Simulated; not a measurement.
# SnMnCo2, a composed functional: a self-consistent calculation at fixed positions

Program: an electronic-structure code (development build), plane waves with its own PAW datasets. The cell is a known structure type with other elements put in, at an estimated volume. It was generated, and needn't be a real material.

## Input

Lengths are in Å, energies in eV and positions fractional. Keys for the starting density, mixing and convergence are left out.

```yaml
crystal:
  lattice:
    - [0.0, 3.054074, 3.054074]
    - [3.054074, 0.0, 3.054074]
    - [3.054074, 3.054074, 0.0]
  atoms:
    - { symbol: Sn, position: [0.5, 0.5, 0.5] }
    - { symbol: Mn, position: [0.0, 0.0, 0.0] }
    - { symbol: Co, position: [0.25, 0.25, 0.25] }
    - { symbol: Co, position: [0.75, 0.75, 0.75] }
kpoints:
  mp_grid: { grid: [5, 5, 5], shift: [0.0, 0.0, 0.0] }
magnetization:
  spin_polarized: false
scf:
  occupations: { method: tetrahedron }
  lower_state_search: "off"
hamiltonian:
  pseudopotentials: { kind: paw }
  xc: { exchange: b88, correlation: lda }
basis:
  ecutwfc: 420
```

## Result

- Free energy: -20357.1034 eV per cell, -5089.2758 eV per atom (its zero depends on the PAW datasets)
- Valence electrons: 63
- k-points at the start of the run: 10
- Spin: not polarised

Electrons near each atom are the smooth valence density's integral over a sphere (radii in Å: Sn 1.40, Mn 1.40, Co 1.39). The spheres may overlap, only waves up to 11 Å⁻¹ are summed, and the values aren't ionic charges.

| Atom | Electrons |
|---|---|
| Sn 1 | 12.58 |
| Mn 2 | 14.50 |
| Co 3 | 16.68 |
| Co 4 | 16.68 |

Long-wave Fourier components of the smooth valence density, as its integral over the cell times exp(-iG·r), in electrons:

| h k l | d, Å | Re | Im |
|---|---|---|---|
| 0 0 1 | 3.526 | 2.15 | 0.00 |
| 0 1 0 | 3.526 | 2.15 | 0.00 |
| 1 0 0 | 3.526 | 2.15 | 0.00 |
| 1 1 1 | 3.526 | 2.15 | 0.00 |
| 0 1 1 | 3.054 | -6.72 | 0.00 |
| 1 0 1 | 3.054 | -6.72 | 0.00 |
| 1 1 0 | 3.054 | -6.72 | 0.00 |
| 0 1 -1 | 2.160 | 34.3 | 0.00 |
| 1 0 -1 | 2.160 | 34.3 | 0.00 |
| 1 1 2 | 2.160 | 34.3 | 0.00 |
| 1 2 1 | 2.160 | 34.3 | 0.00 |
| 1 -1 0 | 2.160 | 34.3 | 0.00 |
| 2 1 1 | 2.160 | 34.3 | 0.00 |
| 0 1 2 | 1.842 | 2.21 | 0.00 |

This state isn't known to be the ground state.
